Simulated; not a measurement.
# ErH2, a composed functional: a self-consistent calculation at fixed positions

Program: an electronic-structure code (development build), plane waves with its own PAW datasets. The cell is a known structure type with other elements put in, at an estimated volume. It was generated, and needn't be a real material.

## Input

Lengths are in Å, energies in eV and positions fractional. Keys for the starting density, mixing and convergence are left out.

```yaml
crystal:
  lattice:
    - [0.0, 2.616478, 2.616478]
    - [2.616478, 0.0, 2.616478]
    - [2.616478, 2.616478, 0.0]
  atoms:
    - { symbol: Er, position: [0.0, 0.0, 0.0] }
    - { symbol: H, position: [0.25, 0.25, 0.25] }
    - { symbol: H, position: [0.75, 0.75, 0.75] }
kpoints:
  mp_grid: { grid: [4, 4, 4], shift: [0, 0, 0] }
magnetization:
  spin_polarized: false
scf:
  occupations: { method: fermi_dirac, width: 0.0372 }
hamiltonian:
  pseudopotentials: { kind: paw }
  xc:
    exchange: pbe
    correlation: pbe
    exx: { coeff: 0.169, omega: 0.217 }
basis:
  ecutwfc: 420
```

## Result

The hybrid ran on the mesh above. Its free energy and density were then corrected to a 6×6×6 mesh, by adding the change that a PBE run showed between the two meshes.

- Free energy: -12118.0077 eV per cell, -4039.3359 eV per atom (its zero depends on the PAW datasets)
- Valence electrons: 24
- Spin: not polarised

Electrons near each atom are the smooth valence density's integral over a sphere (radii in Å: Er 1.40, H 0.66). The spheres may overlap, only waves up to 11 Å⁻¹ are summed, and the values aren't ionic charges.

| Atom | Electrons |
|---|---|
| Er 1 | 20.06 |
| H 2 | 0.70 |
| H 3 | 0.70 |

Long-wave Fourier components of the smooth valence density, as its integral over the cell times exp(-iG·r), in electrons:

| h k l | d, Å | Re | Im |
|---|---|---|---|
| 0 1 0 | 3.021 | 14.7 | 0.00 |
| 1 0 0 | 3.021 | 14.7 | 0.00 |
| 0 0 1 | 3.021 | 14.7 | 0.00 |
| 1 1 1 | 3.021 | 14.7 | 0.00 |
| 1 1 0 | 2.616 | 11.9 | 0.00 |
| 0 1 1 | 2.616 | 11.9 | 0.00 |
| 1 0 1 | 2.616 | 11.9 | 0.00 |
| 1 2 1 | 1.850 | 10.3 | 0.00 |
| 1 -1 0 | 1.850 | 10.3 | 0.00 |
| 2 1 1 | 1.850 | 10.3 | 0.00 |
| 0 1 -1 | 1.850 | 10.3 | 0.00 |
| 1 0 -1 | 1.850 | 10.3 | 0.00 |
| 1 1 2 | 1.850 | 10.3 | 0.00 |
| 2 2 1 | 1.578 | 7.37 | 0.00 |

A later search on this cell and these settings reached a lower state, so the state above isn't the ground state.
